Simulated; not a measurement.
# Ti3S6Te, PBE: a self-consistent calculation at fixed positions

Program: an electronic-structure code (development build), plane waves with its own PAW datasets. The cell is a crystal's, with a point defect. It was generated, and needn't be a real material.

## Input

Lengths are in Å, energies in eV and positions fractional. Keys for the starting density, mixing and convergence are left out.

```yaml
crystal:
  lattice:
    - [5.995269, -0.029746, -0.025875]
    - [-3.023395, 5.42935, 0.196579]
    - [-3.031129, 2.023815, 5.609988]
  atoms:
    - { symbol: Ti, position: [0.332546, 0.67838, 0.014712] }
    - { symbol: Ti, position: [0.710006, 0.379254, 0.974936] }
    - { symbol: S, position: [0.57135, 0.770374, 0.747101] }
    - { symbol: S, position: [0.212743, 0.08103, 0.724894] }
    - { symbol: S, position: [0.941095, 0.397851, 0.746827] }
    - { symbol: S, position: [0.37753, 0.197432, 0.295006] }
    - { symbol: S, position: [0.65681, 0.874482, 0.25076] }
    - { symbol: S, position: [0.04496, 0.585138, 0.253582] }
    - { symbol: Ti, position: [0.080933, 0.995698, 0.0696] }
    - { symbol: Te, position: [0.497266, 0.503831, 0.487644] }
kpoints:
  mp_grid: { grid: [4, 4, 3], shift: [0.0, 0.5, 0.0] }
magnetization:
  spin_polarized: false
scf:
  occupations: { method: fermi_dirac }
  lower_state_search: "off"
hamiltonian:
  pseudopotentials: { kind: paw }
  xc: pbe
basis:
  ecutwfc: 420
```

## Result

- Free energy: -19894.4886 eV per cell, -1989.4489 eV per atom (its zero depends on the PAW datasets)
- Energy extrapolated to zero smearing: -19894.3774 eV per cell
- Valence electrons: 88
- k-points at the start of the run: 24
- Spin: not polarised

Electrons near each atom are the smooth valence density's integral over a sphere (radii in Å: Ti 1.40, S 1.32, Te 1.40). The spheres may overlap, only waves up to 11 Å⁻¹ are summed, and the values aren't ionic charges.

| Atom | Electrons |
|---|---|
| Ti 1 | 11.32 |
| Ti 2 | 10.96 |
| S 3 | 5.36 |
| S 4 | 5.42 |
| S 5 | 5.39 |
| S 6 | 5.60 |
| S 7 | 5.94 |
| S 8 | 5.65 |
| Ti 9 | 11.42 |
| Te 10 | 14.68 |

Long-wave Fourier components of the smooth valence density, as its integral over the cell times exp(-iG·r), in electrons:

| h k l | d, Å | Re | Im |
|---|---|---|---|
| 0 0 1 | 5.526 | 13.5 | -4.38 |
| 1 -1 -1 | 5.078 | -13.3 | -0.82 |
| 0 1 0 | 5.034 | -12.6 | 3.52 |
| 1 0 0 | 5.019 | -11.7 | -5.48 |
| 0 1 1 | 4.681 | 12.8 | -0.18 |
| 1 0 -1 | 4.366 | 16.8 | -1.51 |
| 1 -1 0 | 4.362 | 8.85 | -3.36 |
| 1 -1 -2 | 3.324 | 6.44 | 0.17 |
| 1 0 1 | 3.289 | 7.37 | -2.08 |
| 0 1 -1 | 3.182 | 4.41 | 5.53 |
| 1 -2 -1 | 3.101 | 22.9 | 1.88 |
| 1 1 0 | 3.075 | 19.0 | -11.7 |
| 2 -1 -1 | 2.997 | 26.0 | -7.47 |
| 0 1 2 | 2.919 | -9.24 | -7.01 |

This state isn't known to be the ground state.
